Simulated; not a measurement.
# O4Zr2, r2SCAN: a self-consistent calculation at fixed positions

Program: an electronic-structure code (development build), plane waves with its own PAW datasets. The cell is strained, with displaced atoms. It was generated, and needn't be a real material.

## Input

Lengths are in Å, energies in eV and positions fractional. Keys for the starting density, mixing and convergence are left out.

```yaml
crystal:
  lattice:
    - [3.51941383, -0.01928719, 0.07296855]
    - [-0.01928719, 3.74130868, -0.02095468]
    - [0.10527531, -0.03023234, 5.32554034]
  atoms:
    - { symbol: O, position: [0.99716994, 0.48918167, 0.04431513] }
    - { symbol: O, position: [0.00578958, 0.50231252, 0.54867831] }
    - { symbol: O, position: [0.49574083, 0.99581499, 0.45337852] }
    - { symbol: O, position: [0.49983048, 0.00944753, 0.94218034] }
    - { symbol: Zr, position: [0.00545349, 0.99801558, 0.99491122] }
    - { symbol: Zr, position: [0.49661012, 0.4913785, 0.50729492] }
kpoints:
  mp_grid: { grid: [5, 5, 4], shift: [0.0, 0.0, 0.5] }
magnetization:
  spin_polarized: false
scf:
  occupations: { method: fermi_dirac }
  lower_state_search: "off"
hamiltonian:
  pseudopotentials: { kind: paw }
  xc: r2scan
basis:
  ecutwfc: 500
```

## Result

- Free energy: -10667.2104 eV per cell, -1777.8684 eV per atom (its zero depends on the PAW datasets)
- Energy extrapolated to zero smearing: -10667.2104 eV per cell
- Valence electrons: 48
- k-points at the start of the run: 50
- Spin: not polarised

Electrons near each atom are the smooth valence density's integral over a sphere (radii in Å: O 0.95, Zr 1.40). The spheres may overlap, only waves up to 11 Å⁻¹ are summed, and the values aren't ionic charges.

| Atom | Electrons |
|---|---|
| O 1 | 5.94 |
| O 2 | 6.12 |
| O 3 | 5.93 |
| O 4 | 6.10 |
| Zr 5 | 11.73 |
| Zr 6 | 11.77 |

Long-wave Fourier components of the smooth valence density, as its integral over the cell times exp(-iG·r), in electrons:

| h k l | d, Å | Re | Im |
|---|---|---|---|
| 0 0 1 | 5.322 | -0.09 | 1.19 |
| 0 1 0 | 3.741 | 0.01 | -0.75 |
| 1 0 0 | 3.517 | 0.00 | -0.61 |
| 0 1 -1 | 3.076 | 11.9 | -0.43 |
| 0 1 1 | 3.045 | 11.9 | -0.24 |
| 1 0 1 | 2.990 | 11.9 | 0.01 |
| 1 0 -1 | 2.881 | 11.3 | 0.53 |
| 0 0 2 | 2.661 | 24.4 | 0.34 |
| 1 -1 0 | 2.576 | -6.78 | -0.34 |
| 1 1 0 | 2.549 | -6.75 | 0.14 |
| 1 -1 1 | 2.353 | 0.19 | -0.21 |
| 1 1 1 | 2.319 | -0.21 | -0.56 |
| 1 -1 -1 | 2.285 | -0.05 | -0.11 |
| 1 1 -1 | 2.280 | 0.36 | -0.44 |

This state isn't known to be the ground state.
